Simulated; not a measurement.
# Cs2Fe4S6, PBEsol: a self-consistent calculation at fixed positions

Program: an electronic-structure code (development build), plane waves with its own PAW datasets. The cell is a slab in vacuum. It was generated, and needn't be a real material.

## Input

Lengths are in Å, energies in eV and positions fractional. Keys for the starting density, mixing and convergence are left out.

```yaml
crystal:
  lattice:
    - [5.394954, 0.0, 0.0]
    - [0.005405, 11.320339, 0.0]
    - [0.0, 0.0, 20.99499694]
  atoms:
    - { symbol: Cs, position: [0.747288, 0.35725, 0.52510823] }
    - { symbol: Cs, position: [0.262525, 0.028897, 0.52567744] }
    - { symbol: Fe, position: [0.953525, 0.693264, 0.4642626], spin: 4.0 }
    - { symbol: Fe, position: [0.542929, 0.711528, 0.59089499], spin: 4.0 }
    - { symbol: Fe, position: [0.972758, 0.6784, 0.59514164], spin: 4.0 }
    - { symbol: Fe, position: [0.491342, 0.690967, 0.47493954], spin: 4.0 }
    - { symbol: S, position: [0.773399, 0.821461, 0.53554572] }
    - { symbol: S, position: [0.254305, 0.576833, 0.52821064] }
    - { symbol: S, position: [0.769751, 0.562141, 0.40485836] }
    - { symbol: S, position: [0.231472, 0.268364, 0.43142195] }
    - { symbol: S, position: [0.263476, 0.786522, 0.42766003] }
    - { symbol: S, position: [0.740026, 0.103826, 0.44207734] }
kpoints:
  mp_grid: { grid: [4, 2, 1], shift: [0.5, 0.0, 0.0] }
magnetization:
  spin_polarized: true
scf:
  occupations: { method: cold, width: 0.0133 }
hamiltonian:
  pseudopotentials: { kind: paw }
  xc: pbesol
efield:
  axis: 3
  dipole_correction: true
basis:
  ecutwfc: 420
```

## Result

- Free energy: -34273.1313 eV per cell, -2856.0943 eV per atom (its zero depends on the PAW datasets)
- Energy extrapolated to zero smearing: -34273.1314 eV per cell
- Valence electrons: 118
- k-points at the start of the run: 4
- Spin: collinear
- Total spin moment of the cell: about 9.0 μB

Electrons near each atom are the smooth valence density's integral over a sphere (radii in Å: Cs 1.40, Fe 1.40, S 1.32). The spheres may overlap, only waves up to 11 Å⁻¹ are summed, and the values aren't ionic charges. The spin moments are the program's own, from other spheres that don't overlap.

| Atom | Electrons | Spin moment, μB |
|---|---|---|
| Cs 1 | 6.69 | 0.02 |
| Cs 2 | 6.69 | 0.02 |
| Fe 3 | 15.98 | 2.34 |
| Fe 4 | 15.61 | 2.48 |
| Fe 5 | 15.40 | 2.78 |
| Fe 6 | 16.34 | -1.92 |
| S 7 | 5.53 | 0.02 |
| S 8 | 5.42 | 0.01 |
| S 9 | 5.16 | 0.09 |
| S 10 | 4.87 | 1.16 |
| S 11 | 5.69 | -0.04 |
| S 12 | 4.91 | 1.05 |

Long-wave Fourier components of the smooth valence density, as its integral over the cell times exp(-iG·r), in electrons:

| h k l | d, Å | Re | Im |
|---|---|---|---|
| 0 0 1 | 20.995 | -107 | 5.88 |
| 0 1 0 | 11.320 | -21.3 | 56.5 |
| 0 0 2 | 10.498 | 79.8 | -8.43 |
| 0 1 1 | 9.964 | 7.72 | -53.1 |
| 0 1 -1 | 9.964 | 29.6 | -48.0 |
| 0 1 2 | 7.697 | 4.68 | 38.8 |
| 0 1 -2 | 7.697 | -28.5 | 30.9 |
| 0 0 3 | 6.998 | -44.4 | 5.78 |
| 0 1 3 | 5.953 | -10.2 | -18.7 |
| 0 1 -3 | 5.953 | 17.9 | -11.8 |
| 0 2 0 | 5.660 | -42.9 | -38.0 |
| 0 2 1 | 5.465 | 41.9 | 28.2 |
| 0 2 -1 | 5.465 | 35.2 | 39.6 |
| 1 0 0 | 5.395 | 0.11 | 9.71 |

This state isn't known to be the ground state.
